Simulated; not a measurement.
# Hf2Cl2O8, r2SCAN: a self-consistent calculation at fixed positions

Program: an electronic-structure code (development build), plane waves with its own PAW datasets. The cell is a slab in vacuum. It was generated, and needn't be a real material.

## Input

Lengths are in Å, energies in eV and positions fractional. Keys for the starting density, mixing and convergence are left out.

```yaml
crystal:
  lattice:
    - [5.87335, 0.0, 0.0]
    - [-1.734985, -5.656191, 0.0]
    - [0.0, 0.0, 20.63822794]
  atoms:
    - { symbol: Hf, position: [0.966215, 0.029014, 0.53192651] }
    - { symbol: Hf, position: [0.577335, 0.414759, 0.46500631] }
    - { symbol: Cl, position: [0.201783, 0.79252, 0.41185707] }
    - { symbol: Cl, position: [0.361538, 0.645519, 0.58814293] }
    - { symbol: O, position: [0.83145, 0.180229, 0.44463615] }
    - { symbol: O, position: [0.291677, 0.066278, 0.45066352] }
    - { symbol: O, position: [0.193496, 0.837653, 0.57837326] }
    - { symbol: O, position: [0.930445, 0.716215, 0.45074911] }
    - { symbol: O, position: [0.72468, 0.285114, 0.55394352] }
    - { symbol: O, position: [0.615994, 0.73675, 0.54294756] }
    - { symbol: O, position: [0.366091, 0.611661, 0.41379979] }
    - { symbol: O, position: [0.254988, 0.376639, 0.542178] }
kpoints:
  mp_grid: { grid: [3, 3, 1], shift: [0.5, 0.5, 0.0] }
magnetization:
  spin_polarized: false
scf:
  occupations: { method: fermi_dirac, width: 0.0641 }
  lower_state_search: "off"
hamiltonian:
  pseudopotentials: { kind: paw }
  xc: r2scan
efield:
  axis: 3
  dipole_correction: true
basis:
  ecutwfc: 500
```

## Result

- Free energy: -38168.8127 eV per cell, -3180.7344 eV per atom (its zero depends on the PAW datasets)
- Energy extrapolated to zero smearing: -38168.7576 eV per cell
- Valence electrons: 114
- k-points at the start of the run: 5
- Spin: not polarised

Electrons near each atom are the smooth valence density's integral over a sphere (radii in Å: Hf 1.40, Cl 1.28, O 0.95). The spheres may overlap, only waves up to 11 Å⁻¹ are summed, and the values aren't ionic charges.

| Atom | Electrons |
|---|---|
| Hf 1 | 23.56 |
| Hf 2 | 23.58 |
| Cl 3 | 7.02 |
| Cl 4 | 6.76 |
| O 5 | 5.50 |
| O 6 | 5.65 |
| O 7 | 5.62 |
| O 8 | 5.66 |
| O 9 | 5.50 |
| O 10 | 5.67 |
| O 11 | 5.70 |
| O 12 | 5.63 |

Long-wave Fourier components of the smooth valence density, as its integral over the cell times exp(-iG·r), in electrons:

| h k l | d, Å | Re | Im |
|---|---|---|---|
| 0 0 1 | 20.638 | -106 | -1.27 |
| 0 0 2 | 10.319 | 85.9 | 2.07 |
| 0 0 3 | 6.879 | -57.8 | -2.11 |
| 0 1 0 | 5.656 | 0.21 | -3.70 |
| 1 0 0 | 5.615 | -0.37 | 2.24 |
| 0 1 1 | 5.455 | -1.63 | 11.3 |
| 0 1 -1 | 5.455 | 0.28 | -0.47 |
| 1 0 1 | 5.418 | 0.37 | 1.04 |
| 1 0 -1 | 5.418 | -0.62 | -9.24 |
| 0 0 4 | 5.160 | 28.8 | 1.38 |
| 0 1 2 | 4.960 | 3.81 | -21.1 |
| 0 1 -2 | 4.960 | -0.16 | 1.62 |
| 1 0 2 | 4.932 | 0.23 | -1.40 |
| 1 0 -2 | 4.932 | 2.55 | 18.9 |

This state isn't known to be the ground state.
